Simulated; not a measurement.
# Cr2F4, r2SCAN: a self-consistent calculation at fixed positions

Program: an electronic-structure code (development build), plane waves with its own PAW datasets. The cell is a known structure type with other elements put in, at an estimated volume. It was generated, and needn't be a real material.

## Input

Lengths are in Å, energies in eV and positions fractional. Keys for the starting density, mixing and convergence are left out.

```yaml
crystal:
  lattice:
    - [5.00641759, 0.0, 0.0]
    - [0.0, 5.00641759, 0.0]
    - [0.0, 0.0, 3.290977]
  atoms:
    - { symbol: Cr, position: [0.0, 0.0, 0.0], spin: 4.0 }
    - { symbol: Cr, position: [0.5, 0.5, 0.5], spin: 4.0 }
    - { symbol: F, position: [0.304, 0.304, 0.0] }
    - { symbol: F, position: [0.696, 0.696, 0.0] }
    - { symbol: F, position: [0.804, 0.196, 0.5] }
    - { symbol: F, position: [0.196, 0.804, 0.5] }
kpoints:
  mp_grid: { grid: [4, 4, 6], shift: [0.0, 0.0, 0.0] }
magnetization:
  spin_polarized: true
scf:
  occupations: { method: fermi_dirac, width: 0.0689 }
hamiltonian:
  pseudopotentials: { kind: paw }
  xc: r2scan
basis:
  ecutwfc: 500
```

## Result

- Free energy: -10008.3360 eV per cell, -1668.0560 eV per atom (its zero depends on the PAW datasets)
- Energy extrapolated to zero smearing: -10008.3109 eV per cell
- Valence electrons: 56
- k-points at the start of the run: 24
- Spin: collinear
- Total spin moment of the cell: about 8.0 μB

Electrons near each atom are the smooth valence density's integral over a sphere (radii in Å: Cr 1.40, F 0.96). The spheres may overlap, only waves up to 11 Å⁻¹ are summed, and the values aren't ionic charges. The spin moments are the program's own, from other spheres that don't overlap.

| Atom | Electrons | Spin moment, μB |
|---|---|---|
| Cr 1 | 12.97 | 3.35 |
| Cr 2 | 12.97 | 3.35 |
| F 3 | 6.73 | 0.02 |
| F 4 | 6.73 | 0.02 |
| F 5 | 6.73 | 0.02 |
| F 6 | 6.73 | 0.02 |

Long-wave Fourier components of the smooth valence density, as the integral over the cell of the density times exp(-iG·r), in electrons:

| h k l | d, Å | Re | Im |
|---|---|---|---|
| 1 1 0 | 3.540 | 23.0 | 0.00 |
| 1 -1 0 | 3.540 | 23.0 | 0.00 |
| 0 1 1 | 2.750 | 10.8 | 0.00 |
| 0 1 -1 | 2.750 | 10.8 | 0.00 |
| 1 0 1 | 2.750 | 10.8 | 0.00 |
| 1 0 -1 | 2.750 | 10.8 | 0.00 |
| 0 2 0 | 2.503 | 1.36 | 0.00 |
| 2 0 0 | 2.503 | 1.36 | 0.00 |
| 1 1 1 | 2.410 | -17.0 | 0.00 |
| 1 1 -1 | 2.410 | -17.0 | 0.00 |
| 1 -1 1 | 2.410 | 17.0 | 0.00 |
| 1 -1 -1 | 2.410 | 17.0 | 0.00 |
| 1 2 0 | 2.239 | 10.6 | 0.00 |
| 1 -2 0 | 2.239 | -10.6 | 0.00 |

This state isn't known to be the ground state.
